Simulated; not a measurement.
# C2H8N4S2, PBE: a self-consistent calculation at fixed positions

Program: an electronic-structure code (development build), plane waves with its own PAW datasets. The cell is a known structure type with other elements put in, then strained and with its atoms displaced. It was generated, and needn't be a real material.

## Input

Lengths are in Å, energies in eV and positions fractional. Keys for the starting density, mixing and convergence are left out.

```yaml
crystal:
  lattice:
    - [5.982593, 0.005334, -0.080001]
    - [0.005334, 5.850724, 0.010334]
    - [-0.067336, 0.008698, 4.966616]
  atoms:
    - { symbol: C, position: [0.992978, 0.494989, 0.321377] }
    - { symbol: C, position: [0.505689, 0.001846, 0.672803] }
    - { symbol: H, position: [0.26364, 0.756489, 0.269788] }
    - { symbol: H, position: [0.74713, 0.742064, 0.7005] }
    - { symbol: H, position: [0.749289, 0.23339, 0.285095] }
    - { symbol: H, position: [0.240598, 0.255211, 0.709841] }
    - { symbol: H, position: [0.144405, 0.648036, 0.956421] }
    - { symbol: H, position: [0.637615, 0.854412, 0.046684] }
    - { symbol: H, position: [0.857591, 0.357027, 0.964964] }
    - { symbol: H, position: [0.354718, 0.130735, 0.036756] }
    - { symbol: "N", position: [0.154373, 0.643891, 0.17305] }
    - { symbol: "N", position: [0.6304, 0.867773, 0.809124] }
    - { symbol: "N", position: [0.858206, 0.352007, 0.174547] }
    - { symbol: "N", position: [0.35587, 0.15422, 0.827213] }
    - { symbol: S, position: [0.996825, 0.50374, 0.5971] }
    - { symbol: S, position: [0.500025, 0.005054, 0.405351] }
kpoints:
  mp_grid: { grid: [3, 3, 4], shift: [0.0, 0.5, 0.5] }
magnetization:
  spin_polarized: false
scf:
  occupations: { method: fermi_dirac }
  lower_state_search: "off"
hamiltonian:
  pseudopotentials: { kind: paw }
  xc: pbe
basis:
  ecutwfc: 420
```

## Result

- Free energy: -3963.1968 eV per cell, -247.6998 eV per atom (its zero depends on the PAW datasets)
- Energy extrapolated to zero smearing: -3963.1968 eV per cell
- Valence electrons: 48
- k-points at the start of the run: 18
- Spin: not polarised

Electrons near each atom are the smooth valence density's integral over a sphere (radii in Å: C 1.06, H 0.66, N 1.02, S 1.32). The spheres may overlap, only waves up to 11 Å⁻¹ are summed, and the values aren't ionic charges.

| Atom | Electrons |
|---|---|
| C 1 | 5.17 |
| C 2 | 5.60 |
| H 3 | 0.91 |
| H 4 | 0.73 |
| H 5 | 0.80 |
| H 6 | 0.86 |
| H 7 | 0.86 |
| H 8 | 0.70 |
| H 9 | 0.91 |
| H 10 | 0.90 |
| N 11 | 5.33 |
| N 12 | 5.51 |
| N 13 | 5.48 |
| N 14 | 5.35 |
| S 15 | 6.43 |
| S 16 | 6.57 |

Long-wave Fourier components of the smooth valence density, as its integral over the cell times exp(-iG·r), in electrons:

| h k l | d, Å | Re | Im |
|---|---|---|---|
| 1 0 0 | 5.981 | -0.57 | -0.22 |
| 0 1 0 | 5.851 | 0.21 | -0.61 |
| 0 0 1 | 4.965 | -0.25 | 0.12 |
| 1 1 0 | 4.186 | -20.5 | 0.11 |
| 1 -1 0 | 4.178 | -21.3 | 0.39 |
| 1 0 -1 | 3.872 | 0.23 | 8.29 |
| 0 1 1 | 3.792 | -0.30 | 8.55 |
| 0 1 -1 | 3.779 | -0.32 | -9.25 |
| 1 0 1 | 3.771 | 0.12 | -9.93 |
| 1 -1 -1 | 3.231 | 3.42 | -9.54 |
| 1 1 -1 | 3.227 | 4.86 | 10.2 |
| 1 1 1 | 3.175 | 3.94 | -10.1 |
| 1 -1 1 | 3.164 | 3.47 | 9.36 |
| 2 0 0 | 2.990 | 4.07 | 0.23 |

This state isn't known to be the ground state.
